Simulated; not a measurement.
# TaF4, r2SCAN: a self-consistent calculation at fixed positions

Program: an electronic-structure code (development build), plane waves with its own PAW datasets. The system is an isolated atom, molecule or cluster in a periodic box.

## Input

Lengths are in Å, energies in eV and positions fractional. Keys for the starting density, mixing and convergence are left out.

```yaml
crystal:
  lattice:
    - [15.082965, 0.0, 0.0]
    - [0.0, 15.137623, 0.0]
    - [0.0, 0.0, 14.738843]
  atoms:
    - { symbol: Ta, position: [0.518160461, 0.492078352, 0.496682528] }
    - { symbol: F, position: [0.542341703, 0.609211465, 0.564274331] }
    - { symbol: F, position: [0.607795321, 0.472150213, 0.401361866] }
    - { symbol: F, position: [0.392204679, 0.484876563, 0.4476054] }
    - { symbol: F, position: [0.530012298, 0.390788535, 0.598638134] }
kpoints:
  mp_grid: { grid: [1, 1, 1], shift: [0.0, 0.0, 0.0] }
magnetization:
  spin_polarized: true
scf:
  occupations: { method: fermi_dirac, width: 0.0696 }
hamiltonian:
  pseudopotentials: { kind: paw }
  xc: r2scan
basis:
  ecutwfc: 500
```

## Result

- Free energy: -13183.8091 eV per cell, -2636.7618 eV per atom (its zero depends on the PAW datasets)
- Energy extrapolated to zero smearing: -13183.8047 eV per cell
- Valence electrons: 41
- k-points at the start of the run: 1
- Spin: collinear
- Total spin moment of the cell: about 1.0 μB

Electrons near each atom are the smooth valence density's integral over a sphere (radii in Å: Ta 1.40, F 0.96). The spheres may overlap, only waves up to 11 Å⁻¹ are summed, and the values aren't ionic charges. The spin moments are the program's own, from other spheres that don't overlap.

| Atom | Electrons | Spin moment, μB |
|---|---|---|
| Ta 1 | 10.92 | 0.42 |
| F 2 | 6.65 | 0.03 |
| F 3 | 6.69 | 0.02 |
| F 4 | 6.66 | 0.01 |
| F 5 | 6.63 | 0.01 |

Long-wave Fourier components of the smooth valence density, as its integral over the cell times exp(-iG·r), in electrons:

| h k l | d, Å | Re | Im |
|---|---|---|---|
| 0 1 0 | 15.138 | -36.9 | -2.53 |
| 1 0 0 | 15.083 | -36.7 | 4.55 |
| 0 0 1 | 14.739 | -36.6 | 0.32 |
| 1 1 0 | 10.684 | 32.9 | -1.56 |
| 1 -1 0 | 10.684 | 32.7 | -5.83 |
| 0 1 1 | 10.560 | 33.0 | 2.93 |
| 0 1 -1 | 10.560 | 33.2 | 0.54 |
| 1 0 1 | 10.541 | 32.5 | -5.05 |
| 1 0 -1 | 10.541 | 33.2 | -1.91 |
| 1 1 1 | 8.651 | -29.5 | 1.13 |
| 1 1 -1 | 8.651 | -29.3 | 1.53 |
| 1 -1 1 | 8.651 | -29.4 | 4.55 |
| 1 -1 -1 | 8.651 | -29.8 | 3.80 |
| 0 2 0 | 7.569 | 26.6 | 4.78 |

This state isn't known to be the ground state.
